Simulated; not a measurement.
# SbSe4Na3, ωPBEh: a self-consistent calculation at fixed positions

Program: an electronic-structure code (development build), plane waves with its own PAW datasets. The cell is strained, with displaced atoms. It was generated, and needn't be a real material.

## Input

Lengths are in Å, energies in eV and positions fractional. Keys for the starting density, mixing and convergence are left out.

```yaml
crystal:
  lattice:
    - [-3.636355, 3.585014, 3.630978]
    - [3.649917, -3.577882, 3.637407]
    - [3.613015, 3.554541, -3.623846]
  atoms:
    - { symbol: Sb, position: [0.996341, 0.990154, 0.980045] }
    - { symbol: Se, position: [0.422048, 0.426424, 0.424388] }
    - { symbol: Se, position: [0.625775, 0.969326, 0.033744] }
    - { symbol: Se, position: [0.998464, 0.03777, 0.631076] }
    - { symbol: Se, position: [0.009328, 0.63827, 0.964341] }
    - { symbol: Na, position: [0.041348, 0.494059, 0.530544] }
    - { symbol: Na, position: [0.544027, 0.044177, 0.580115] }
    - { symbol: Na, position: [0.455623, 0.492481, 0.987831] }
kpoints:
  mp_grid: { grid: [2, 2, 2], shift: [0, 0, 0] }
magnetization:
  spin_polarized: false
scf:
  occupations: { method: fermi_dirac }
hamiltonian:
  pseudopotentials: { kind: paw }
  xc: wpbeh
basis:
  ecutwfc: 420
```

## Result

The hybrid ran on the mesh above. Its free energy and density were then corrected to a 4×4×4 mesh, by adding the change that a PBE run showed between the two meshes.

- Free energy: -32831.9644 eV per cell, -4103.9956 eV per atom (its zero depends on the PAW datasets)
- Valence electrons: 106
- k-points at the start of the run: 8
- Spin: not polarised

Electrons near each atom are the smooth valence density's integral over a sphere (radii in Å: Sb 1.40, Se 1.40, Na 1.40). The spheres may overlap, only waves up to 11 Å⁻¹ are summed, and the values aren't ionic charges.

| Atom | Electrons |
|---|---|
| Sb 1 | 13.51 |
| Se 2 | 14.97 |
| Se 3 | 15.12 |
| Se 4 | 15.24 |
| Se 5 | 15.33 |
| Na 6 | 8.32 |
| Na 7 | 8.25 |
| Na 8 | 8.33 |

Long-wave Fourier components of the smooth valence density, as the integral over the cell of the density times exp(-iG·r), in electrons:

| h k l | d, Å | Re | Im |
|---|---|---|---|
| 0 1 0 | 5.147 | 9.52 | 1.71 |
| 1 0 -1 | 5.128 | 10.3 | -6.88 |
| 1 -1 0 | 5.108 | 14.4 | 8.93 |
| 1 0 0 | 5.098 | 10.1 | 0.86 |
| 0 1 -1 | 5.088 | 12.9 | 9.42 |
| 0 0 1 | 5.075 | 10.4 | 11.3 |
| 1 1 -1 | 3.634 | -6.03 | 4.06 |
| 1 -1 -1 | 3.631 | -5.43 | -1.49 |
| 1 -1 1 | 3.570 | -2.20 | -2.15 |
| 1 -2 0 | 2.966 | -3.54 | 24.4 |
| 0 2 -1 | 2.963 | -12.9 | -13.9 |
| 2 -1 -1 | 2.961 | -1.31 | -33.4 |
| 1 1 0 | 2.960 | 4.26 | 29.1 |
| 2 0 -1 | 2.959 | -2.57 | -22.9 |

This state isn't known to be the ground state.
